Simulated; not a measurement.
# Tl6Nd2Li2, PBE +U: a self-consistent calculation at fixed positions

Program: an electronic-structure code (development build), plane waves with its own PAW datasets. The cell is a known structure type with other elements put in, at an estimated volume. It was generated, and needn't be a real material.

## Input

Lengths are in Å, energies in eV and positions fractional. Keys for the starting density, mixing and convergence are left out.

```yaml
crystal:
  lattice:
    - [6.98579396, 0.0, 0.0]
    - [-3.49289648, 6.04988089, 0.0]
    - [0.0, -4.03324961, 6.11800176]
  atoms:
    - { symbol: Tl, position: [0.1243, 0.4999, 0.2499] }
    - { symbol: Tl, position: [0.75, 0.8743, 0.2499] }
    - { symbol: Tl, position: [0.3756, 0.1256, 0.2499] }
    - { symbol: Tl, position: [0.25, 0.1256, 0.7499] }
    - { symbol: Tl, position: [0.8756, 0.4999, 0.7499] }
    - { symbol: Tl, position: [0.6243, 0.8743, 0.7499] }
    - { symbol: Nd, position: [0.0, 0.0, 0.0], spin: 3.0 }
    - { symbol: Nd, position: [0.5, 0.0, 0.5], spin: 3.0 }
    - { symbol: Li, position: [0.25, 0.5, 0.75] }
    - { symbol: Li, position: [0.75, 0.5, 0.25] }
kpoints:
  mp_grid: { grid: [3, 4, 3], shift: [0.0, 0.5, 0.5] }
magnetization:
  spin_polarized: true
scf:
  occupations: { method: fermi_dirac }
hamiltonian:
  pseudopotentials: { kind: paw }
  xc: pbe
  hubbard:
    projectors: all-electron-ortho-atomic
    sites: [{ species: Nd, l: f, u_eff: 5.55 }]
basis:
  ecutwfc: 420
```

## Result

- Free energy: -83725.7163 eV per cell, -8372.5716 eV per atom (its zero depends on the PAW datasets)
- Energy extrapolated to zero smearing: -83725.6118 eV per cell
- Valence electrons: 112
- k-points at the start of the run: 18
- Spin: collinear
- Total spin moment of the cell: about 6.7 μB

Electrons near each atom are the smooth valence density's integral over a sphere (radii in Å: Tl 1.40, Nd 1.40, Li 1.40). The spheres may overlap, only waves up to 11 Å⁻¹ are summed, and the values aren't ionic charges. The spin moments are the program's own, from other spheres that don't overlap.

| Atom | Electrons | Spin moment, μB |
|---|---|---|
| Tl 1 | 11.50 | 0.01 |
| Tl 2 | 11.50 | 0.01 |
| Tl 3 | 11.50 | 0.01 |
| Tl 4 | 11.50 | 0.01 |
| Tl 5 | 11.50 | 0.01 |
| Tl 6 | 11.50 | 0.01 |
| Nd 7 | 12.12 | 3.03 |
| Nd 8 | 12.13 | 3.03 |
| Li 9 | 2.67 | 0.00 |
| Li 10 | 2.67 | 0.00 |

Long-wave Fourier components of the smooth valence density, as its integral over the cell times exp(-iG·r), in electrons:

| h k l | d, Å | Re | Im |
|---|---|---|---|
| 1 -1 1 | 5.051 | 24.3 | 0.00 |
| 0 1 0 | 5.051 | 24.3 | 0.00 |
| 1 0 -1 | 5.051 | 24.3 | 0.00 |
| 0 1 -2 | 3.656 | 13.6 | 0.01 |
| 1 -1 -1 | 3.656 | 13.6 | 0.01 |
| 1 0 1 | 3.656 | 13.6 | -0.01 |
| 1 -2 1 | 3.493 | -3.25 | 0.00 |
| 2 -1 0 | 3.493 | -3.27 | 0.00 |
| 1 1 -1 | 3.493 | -3.26 | 0.00 |
| 0 0 2 | 3.059 | -32.5 | -0.05 |
| 1 1 -2 | 3.033 | 33.6 | -0.02 |
| 1 -2 0 | 3.033 | 33.6 | -0.02 |
| 1 -2 2 | 3.033 | -33.6 | -0.02 |
| 2 -1 -1 | 3.033 | -33.6 | 0.02 |

This state isn't known to be the ground state. An open f shell has many self-consistent states, and a run often ends in a higher one.
